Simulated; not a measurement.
# PbBa3O, revPBE0: a self-consistent calculation at fixed positions

Program: an electronic-structure code (development build), plane waves with its own PAW datasets. The cell matches entry 1525464 of the Crystallography Open Database, at 1.002 times its volume per atom.

## Input

Lengths are in Å, energies in eV and positions fractional. Keys for the starting density, mixing and convergence are left out.

```yaml
crystal:
  lattice:
    - [5.462926, 0.0, 0.0]
    - [0.0, 5.462926, 0.0]
    - [0.0, 0.0, 5.462926]
  atoms:
    - { symbol: Pb, position: [0.0, 0.0, 0.0] }
    - { symbol: Ba, position: [0.0, 0.5, 0.5] }
    - { symbol: Ba, position: [0.5, 0.0, 0.5] }
    - { symbol: Ba, position: [0.5, 0.5, 0.0] }
    - { symbol: O, position: [0.5, 0.5, 0.5] }
kpoints:
  mp_grid: { grid: [2, 2, 2], shift: [0, 0, 0] }
magnetization:
  spin_polarized: false
scf:
  occupations: { method: gaussian, width: 0.2663 }
hamiltonian:
  pseudopotentials: { kind: paw }
  xc: revpbe0
basis:
  ecutwfc: 420
```

## Result

The hybrid ran on the mesh above. Its free energy and density were then corrected to a 4×4×4 mesh, by adding the change that a revPBE run showed between the two meshes.

- Free energy: -30363.2325 eV per cell, -6072.6465 eV per atom (its zero depends on the PAW datasets)
- Valence electrons: 50
- k-points at the start of the run: 4
- Spin: not polarised

Electrons near each atom are the smooth valence density's integral over a sphere (radii in Å: Pb 1.40, Ba 1.40, O 0.95). The spheres may overlap, only waves up to 11 Å⁻¹ are summed, and the values aren't ionic charges.

| Atom | Electrons |
|---|---|
| Pb 1 | 12.09 |
| Ba 2 | 7.38 |
| Ba 3 | 7.38 |
| Ba 4 | 7.38 |
| O 5 | 5.65 |

Long-wave Fourier components of the smooth valence density, as its integral over the cell times exp(-iG·r), in electrons:

| h k l | d, Å | Re | Im |
|---|---|---|---|
| 0 0 1 | 5.463 | -0.86 | 0.00 |
| 0 1 0 | 5.463 | -0.86 | 0.00 |
| 1 0 0 | 5.463 | -0.86 | 0.00 |
| 0 1 1 | 3.863 | 9.74 | 0.00 |
| 0 1 -1 | 3.863 | 9.74 | 0.00 |
| 1 0 1 | 3.863 | 9.74 | 0.00 |
| 1 0 -1 | 3.863 | 9.74 | 0.00 |
| 1 1 0 | 3.863 | 9.74 | 0.00 |
| 1 -1 0 | 3.863 | 9.74 | 0.00 |
| 1 1 1 | 3.154 | 14.2 | 0.00 |
| 1 1 -1 | 3.154 | 14.2 | 0.00 |
| 1 -1 1 | 3.154 | 14.2 | 0.00 |
| 1 -1 -1 | 3.154 | 14.2 | 0.00 |
| 0 0 2 | 2.732 | 19.6 | 0.00 |

This state isn't known to be the ground state.
